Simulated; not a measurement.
# Cs4Fe2F12Na2, PBE: a self-consistent calculation at fixed positions

Program: an electronic-structure code (development build), plane waves with its own PAW datasets. The cell is a slab in vacuum. It was generated, and needn't be a real material.

## Input

Lengths are in Å, energies in eV and positions fractional. Keys for the starting density, mixing and convergence are left out.

```yaml
crystal:
  lattice:
    - [6.338766, 0.0, 0.0]
    - [0.237669, 9.043551, 0.0]
    - [0.0, 0.0, 17.722598]
  atoms:
    - { symbol: Cs, position: [0.587035, 0.388104, 0.033314] }
    - { symbol: Cs, position: [0.083224, 0.873378, 0.210699] }
    - { symbol: Cs, position: [0.594405, 0.840276, 0.023593] }
    - { symbol: Cs, position: [0.088728, 0.377563, 0.206293] }
    - { symbol: Fe, position: [0.140998, 0.091632, 0.041828] }
    - { symbol: Fe, position: [0.613585, 0.601729, 0.21406] }
    - { symbol: F, position: [0.115232, 0.324074, 0.035798] }
    - { symbol: F, position: [0.678519, 0.847908, 0.215508] }
    - { symbol: F, position: [0.35559, 0.104231, 0.115921] }
    - { symbol: F, position: [0.822782, 0.637021, 0.299458] }
    - { symbol: F, position: [0.091566, 0.896168, 0.050105] }
    - { symbol: F, position: [0.635116, 0.43718, 0.215208] }
    - { symbol: F, position: [0.389549, 0.630405, 0.140068] }
    - { symbol: F, position: [0.877497, 0.112103, 0.307246] }
    - { symbol: F, position: [0.850921, 0.62994, 0.124255] }
    - { symbol: F, position: [0.347316, 0.139512, 0.322601] }
    - { symbol: F, position: [0.869422, 0.069007, 0.119529] }
    - { symbol: F, position: [0.363616, 0.630257, 0.302797] }
    - { symbol: Na, position: [0.143541, 0.573086, 0.030799] }
    - { symbol: Na, position: [0.593261, 0.11408, 0.233685] }
kpoints:
  mp_grid: { grid: [3, 2, 1], shift: [0.5, 0.5, 0.0] }
magnetization:
  spin_polarized: false
scf:
  occupations: { method: fermi_dirac }
  lower_state_search: "off"
hamiltonian:
  pseudopotentials: { kind: paw }
  xc: pbe
basis:
  ecutwfc: 420
```

## Result

- Free energy: -44318.7129 eV per cell, -2215.9356 eV per atom (its zero depends on the PAW datasets)
- Energy extrapolated to zero smearing: -44318.2943 eV per cell
- Valence electrons: 170
- k-points at the start of the run: 3
- Spin: not polarised

Electrons near each atom are the smooth valence density's integral over a sphere (radii in Å: Cs 1.40, Fe 1.40, F 0.96, Na 1.40). The spheres may overlap, only waves up to 11 Å⁻¹ are summed, and the values aren't ionic charges.

| Atom | Electrons |
|---|---|
| Cs 1 | 6.67 |
| Cs 2 | 6.73 |
| Cs 3 | 6.67 |
| Cs 4 | 6.69 |
| Fe 5 | 15.78 |
| Fe 6 | 17.20 |
| F 7 | 6.67 |
| F 8 | 6.63 |
| F 9 | 6.66 |
| F 10 | 6.56 |
| F 11 | 6.70 |
| F 12 | 6.99 |
| F 13 | 6.68 |
| F 14 | 6.54 |
| F 15 | 6.64 |
| F 16 | 6.52 |
| F 17 | 6.62 |
| F 18 | 6.52 |
| Na 19 | 8.18 |
| Na 20 | 8.29 |

Long-wave Fourier components of the smooth valence density, as the integral over the cell of the density times exp(-iG·r), in electrons:

| h k l | d, Å | Re | Im |
|---|---|---|---|
| 0 0 1 | 17.723 | 75.3 | -113 |
| 0 1 0 | 9.044 | 0.80 | 5.06 |
| 0 0 2 | 8.861 | -21.2 | -54.1 |
| 0 1 1 | 8.055 | 12.6 | 3.59 |
| 0 1 -1 | 8.055 | -4.10 | -4.83 |
| 1 0 0 | 6.337 | -0.79 | 0.34 |
| 0 1 2 | 6.329 | 17.9 | -12.8 |
| 0 1 -2 | 6.329 | 8.21 | -13.0 |
| 1 0 1 | 5.967 | 25.3 | -3.16 |
| 1 0 -1 | 5.967 | -1.65 | -23.5 |
| 0 0 3 | 5.907 | 13.3 | 0.65 |
| 1 1 0 | 5.255 | 0.71 | -19.4 |
| 1 0 2 | 5.154 | 24.1 | -37.8 |
| 1 0 -2 | 5.154 | 27.0 | -28.3 |

This state isn't known to be the ground state. Spin polarisation was switched off, and a magnetic state may lie much lower.
